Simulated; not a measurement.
# Ti2Ge2Dy2, r2SCAN: a self-consistent calculation at fixed positions

Program: an electronic-structure code (development build), plane waves with its own PAW datasets. The cell matches entry 1526898 of the Crystallography Open Database, at 1.044 times its volume per atom.

## Input

Lengths are in Å, energies in eV and positions fractional. Keys for the starting density, mixing and convergence are left out.

```yaml
crystal:
  lattice:
    - [4.092038, 0.0, 0.0]
    - [0.0, 4.092038, 0.0]
    - [0.0, 0.0, 7.715428]
  atoms:
    - { symbol: Ti, position: [0.75, 0.25, 0.0] }
    - { symbol: Ti, position: [0.25, 0.75, 0.0] }
    - { symbol: Ge, position: [0.25, 0.25, 0.259] }
    - { symbol: Ge, position: [0.75, 0.75, 0.741] }
    - { symbol: Dy, position: [0.25, 0.25, 0.656] }
    - { symbol: Dy, position: [0.75, 0.75, 0.344] }
kpoints:
  mp_grid: { grid: [5, 5, 3], shift: [0.0, 0.0, 0.0] }
magnetization:
  spin_polarized: false
scf:
  occupations: { method: fermi_dirac }
  lower_state_search: standard
hamiltonian:
  pseudopotentials: { kind: paw }
  xc: r2scan
basis:
  ecutwfc: 500
```

## Result

- Free energy: -34845.5613 eV per cell, -5807.5935 eV per atom (its zero depends on the PAW datasets)
- Energy extrapolated to zero smearing: -34845.2119 eV per cell
- Valence electrons: 92
- k-points at the start of the run: 38 (the crystal's symmetry wasn't imposed)
- Spin: not polarised

Electrons near each atom are the smooth valence density's integral over a sphere (radii in Å: Ti 1.40, Ge 1.40, Dy 1.40). The spheres may overlap, only waves up to 11 Å⁻¹ are summed, and the values aren't ionic charges.

| Atom | Electrons |
|---|---|
| Ti 1 | 10.74 |
| Ti 2 | 10.74 |
| Ge 3 | 13.16 |
| Ge 4 | 13.16 |
| Dy 5 | 17.83 |
| Dy 6 | 17.83 |

Long-wave Fourier components of the smooth valence density, as its integral over the cell times exp(-iG·r), in electrons:

| h k l | d, Å | Re | Im |
|---|---|---|---|
| 0 0 1 | 7.715 | 0.12 | 0.00 |
| 0 0 2 | 3.858 | -16.0 | 0.00 |
| 0 1 1 | 3.615 | 2.15 | -0.01 |
| 0 1 -1 | 3.615 | -2.15 | 0.01 |
| 1 0 1 | 3.615 | 2.15 | -0.01 |
| 1 0 -1 | 3.615 | -2.15 | 0.01 |
| 1 1 0 | 2.893 | -29.7 | 0.02 |
| 1 -1 0 | 2.893 | 29.7 | 0.00 |
| 0 1 2 | 2.807 | -19.9 | 0.01 |
| 0 1 -2 | 2.807 | 19.9 | -0.01 |
| 1 0 2 | 2.807 | -19.9 | 0.01 |
| 1 0 -2 | 2.807 | 19.9 | -0.01 |
| 1 1 1 | 2.709 | 27.3 | 0.00 |
| 1 1 -1 | 2.709 | 27.3 | 0.00 |

This state isn't known to be the ground state.
